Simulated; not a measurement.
# Ru4B6, PBE: a self-consistent calculation at fixed positions

Program: an electronic-structure code (development build), plane waves with its own PAW datasets. The cell is strained, with displaced atoms. It was generated, and needn't be a real material.

## Input

Lengths are in Å, energies in eV and positions fractional. Keys for the starting density, mixing and convergence are left out.

```yaml
crystal:
  lattice:
    - [1.432228, 2.512252, 0.00011]
    - [-1.443796, 2.518931, -0.003571]
    - [0.016234, -0.008812, 12.481861]
  atoms:
    - { symbol: Ru, position: [0.31398, 0.333722, 0.140894] }
    - { symbol: Ru, position: [0.698869, 0.67291, 0.639012] }
    - { symbol: Ru, position: [0.354345, 0.302821, 0.368911] }
    - { symbol: Ru, position: [0.635498, 0.720278, 0.866058] }
    - { symbol: B, position: [0.32263, 0.323609, 0.971145] }
    - { symbol: B, position: [0.63683, 0.6435, 0.474234] }
    - { symbol: B, position: [0.3351, 0.319332, 0.525799] }
    - { symbol: B, position: [0.715852, 0.611043, 0.024495] }
    - { symbol: B, position: [0.340561, 0.3072, 0.742374] }
    - { symbol: B, position: [0.68064, 0.615148, 0.252042] }
kpoints:
  mp_grid: { grid: [7, 7, 2], shift: [0.0, 0.0, 0.5] }
magnetization:
  spin_polarized: false
scf:
  occupations: { method: fermi_dirac }
  lower_state_search: "off"
hamiltonian:
  pseudopotentials: { kind: paw }
  xc: pbe
basis:
  ecutwfc: 420
```

## Result

- Free energy: -24451.7764 eV per cell, -2445.1776 eV per atom (its zero depends on the PAW datasets)
- Energy extrapolated to zero smearing: -24451.7202 eV per cell
- Valence electrons: 82
- k-points at the start of the run: 49
- Spin: not polarised

Electrons near each atom are the smooth valence density's integral over a sphere (radii in Å: Ru 1.40, B 1.15). The spheres may overlap, only waves up to 11 Å⁻¹ are summed, and the values aren't ionic charges.

| Atom | Electrons |
|---|---|
| Ru 1 | 15.81 |
| Ru 2 | 15.99 |
| Ru 3 | 15.99 |
| Ru 4 | 15.90 |
| B 5 | 3.70 |
| B 6 | 3.71 |
| B 7 | 3.72 |
| B 8 | 3.62 |
| B 9 | 3.23 |
| B 10 | 3.16 |

Long-wave Fourier components of the smooth valence density, as its integral over the cell times exp(-iG·r), in electrons:

| h k l | d, Å | Re | Im |
|---|---|---|---|
| 0 0 1 | 12.482 | -0.53 | 0.15 |
| 0 0 2 | 6.241 | -3.42 | 0.32 |
| 0 0 3 | 4.161 | -0.27 | 0.03 |
| 0 0 4 | 3.120 | -30.6 | 4.01 |
| 1 1 0 | 2.516 | -22.5 | 0.61 |
| 0 1 0 | 2.502 | -15.1 | -0.20 |
| 0 0 5 | 2.496 | 0.68 | -0.15 |
| 1 0 0 | 2.492 | -18.4 | -0.07 |
| 1 1 -1 | 2.467 | -16.4 | 0.48 |
| 1 1 1 | 2.465 | 16.2 | -2.33 |
| 0 1 -1 | 2.454 | 20.0 | -0.18 |
| 0 1 1 | 2.452 | -19.0 | 2.82 |
| 1 0 1 | 2.444 | -17.7 | -0.99 |
| 1 0 -1 | 2.443 | 17.8 | -0.95 |

This state isn't known to be the ground state.
